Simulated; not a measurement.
# Lu2Cu10, r2SCAN: a self-consistent calculation at fixed positions

Program: an electronic-structure code (development build), plane waves with its own PAW datasets. The cell is strained, with displaced atoms. It was generated, and needn't be a real material.

## Input

Lengths are in Å, energies in eV and positions fractional. Keys for the starting density, mixing and convergence are left out.

```yaml
crystal:
  lattice:
    - [-3.488376, -0.120416, 3.467141]
    - [3.484701, 0.04045, 3.463466]
    - [0.160865, 7.163754, -0.079966]
  atoms:
    - { symbol: Lu, position: [0.990531, 0.99582, 0.00091] }
    - { symbol: Lu, position: [0.492904, 0.497723, 0.494503] }
    - { symbol: Cu, position: [0.004507, 0.256958, 0.62552] }
    - { symbol: Cu, position: [0.501448, 0.760828, 0.119511] }
    - { symbol: Cu, position: [0.240897, 0.494538, 0.886338] }
    - { symbol: Cu, position: [0.756697, 0.990472, 0.376123] }
    - { symbol: Cu, position: [0.255783, 0.003553, 0.36545] }
    - { symbol: Cu, position: [0.749057, 0.492404, 0.862806] }
    - { symbol: Cu, position: [0.004143, 0.759024, 0.632516] }
    - { symbol: Cu, position: [0.501398, 0.272642, 0.118576] }
    - { symbol: Cu, position: [0.998575, 0.507017, 0.263461] }
    - { symbol: Cu, position: [0.497693, 0.995842, 0.753259] }
kpoints:
  mp_grid: { grid: [4, 4, 3], shift: [0.0, 0.0, 0.5] }
magnetization:
  spin_polarized: false
scf:
  occupations: { method: fermi_dirac, width: 0.0649 }
  lower_state_search: "off"
hamiltonian:
  pseudopotentials: { kind: paw }
  xc: r2scan
basis:
  ecutwfc: 500
```

## Result

- Free energy: -95801.5413 eV per cell, -7983.4618 eV per atom (its zero depends on the PAW datasets)
- Energy extrapolated to zero smearing: -95801.4844 eV per cell
- Valence electrons: 240
- k-points at the start of the run: 26
- Spin: not polarised

Electrons near each atom are the smooth valence density's integral over a sphere (radii in Å: Lu 1.40, Cu 1.40). The spheres may overlap, only waves up to 11 Å⁻¹ are summed, and the values aren't ionic charges.

| Atom | Electrons |
|---|---|
| Lu 1 | 22.82 |
| Lu 2 | 22.81 |
| Cu 3 | 18.79 |
| Cu 4 | 18.81 |
| Cu 5 | 18.83 |
| Cu 6 | 18.78 |
| Cu 7 | 18.78 |
| Cu 8 | 18.81 |
| Cu 9 | 18.81 |
| Cu 10 | 18.83 |
| Cu 11 | 18.31 |
| Cu 12 | 18.29 |

Long-wave Fourier components of the smooth valence density, as the integral over the cell of the density times exp(-iG·r), in electrons:

| h k l | d, Å | Re | Im |
|---|---|---|---|
| 0 0 1 | 7.157 | 1.01 | 0.08 |
| 1 0 0 | 4.914 | 0.95 | -0.38 |
| 0 1 0 | 4.913 | -1.03 | 0.81 |
| 1 0 -1 | 4.145 | -6.48 | -14.0 |
| 0 1 1 | 4.081 | -3.52 | -12.6 |
| 0 1 -1 | 4.020 | -6.22 | 12.4 |
| 1 0 1 | 3.963 | -9.16 | 14.6 |
| 0 0 2 | 3.578 | 5.41 | 4.08 |
| 1 -1 0 | 3.484 | 7.85 | 0.59 |
| 1 1 0 | 3.465 | 5.49 | 2.44 |
| 1 -1 -1 | 3.190 | -0.43 | 3.55 |
| 1 1 -1 | 3.147 | 0.44 | 2.45 |
| 1 1 1 | 3.091 | 3.41 | 0.87 |
| 1 -1 1 | 3.078 | 0.48 | -2.39 |

This state isn't known to be the ground state.
